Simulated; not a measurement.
# Ru4Er4Ge4, PBE: a self-consistent calculation at fixed positions

Program: an electronic-structure code (development build), plane waves with its own PAW datasets. The cell is strained, with displaced atoms. It was generated, and needn't be a real material.

## Input

Lengths are in Å, energies in eV and positions fractional. Keys for the starting density, mixing and convergence are left out.

```yaml
crystal:
  lattice:
    - [6.954623, 0.017912, -0.007925]
    - [0.011166, 4.301315, -0.01839]
    - [-0.008288, -0.030853, 7.26368]
  atoms:
    - { symbol: Ru, position: [0.343122, 0.241806, 0.447477] }
    - { symbol: Ru, position: [0.151806, 0.727214, 0.937326] }
    - { symbol: Ru, position: [0.849504, 0.243274, 0.072316] }
    - { symbol: Ru, position: [0.649742, 0.745762, 0.568113] }
    - { symbol: Er, position: [0.011959, 0.243416, 0.682604] }
    - { symbol: Er, position: [0.486373, 0.772499, 0.200623] }
    - { symbol: Er, position: [0.504632, 0.256092, 0.805008] }
    - { symbol: Er, position: [0.983023, 0.72665, 0.312397] }
    - { symbol: Ge, position: [0.213891, 0.246987, 0.121319] }
    - { symbol: Ge, position: [0.281112, 0.748899, 0.580013] }
    - { symbol: Ge, position: [0.703205, 0.255718, 0.397452] }
    - { symbol: Ge, position: [0.800756, 0.731097, 0.886019] }
kpoints:
  mp_grid: { grid: [3, 4, 3], shift: [0.5, 0.0, 0.5] }
magnetization:
  spin_polarized: false
scf:
  occupations: { method: fermi_dirac }
  lower_state_search: "off"
hamiltonian:
  pseudopotentials: { kind: paw }
  xc: pbe
basis:
  ecutwfc: 420
```

## Result

- Free energy: -89045.5646 eV per cell, -7420.4637 eV per atom (its zero depends on the PAW datasets)
- Energy extrapolated to zero smearing: -89044.4521 eV per cell
- Valence electrons: 208
- k-points at the start of the run: 19
- Spin: not polarised

Electrons near each atom are the smooth valence density's integral over a sphere (radii in Å: Ru 1.40, Er 1.40, Ge 1.40). The spheres may overlap, only waves up to 11 Å⁻¹ are summed, and the values aren't ionic charges.

| Atom | Electrons |
|---|---|
| Ru 1 | 15.47 |
| Ru 2 | 15.22 |
| Ru 3 | 15.25 |
| Ru 4 | 15.36 |
| Er 5 | 20.13 |
| Er 6 | 20.16 |
| Er 7 | 20.14 |
| Er 8 | 20.17 |
| Ge 9 | 13.28 |
| Ge 10 | 13.43 |
| Ge 11 | 13.37 |
| Ge 12 | 13.32 |

Long-wave Fourier components of the smooth valence density, as its integral over the cell times exp(-iG·r), in electrons:

| h k l | d, Å | Re | Im |
|---|---|---|---|
| 0 0 1 | 7.263 | -6.07 | -1.95 |
| 1 0 0 | 6.955 | 0.96 | -1.57 |
| 1 0 -1 | 5.029 | 12.3 | 0.96 |
| 1 0 1 | 5.018 | 10.1 | 1.39 |
| 0 1 0 | 4.301 | -2.63 | -0.51 |
| 0 1 -1 | 3.715 | -17.6 | 1.89 |
| 0 1 1 | 3.687 | 16.2 | -1.94 |
| 1 1 0 | 3.667 | -5.55 | 0.14 |
| 1 -1 0 | 3.650 | -3.27 | -2.66 |
| 0 0 2 | 3.632 | -6.20 | -1.16 |
| 2 0 0 | 3.477 | 11.7 | 2.31 |
| 1 1 -1 | 3.284 | 4.26 | 0.13 |
| 1 -1 1 | 3.269 | -0.63 | 6.65 |
| 1 1 1 | 3.262 | -1.34 | 5.35 |

This state isn't known to be the ground state.
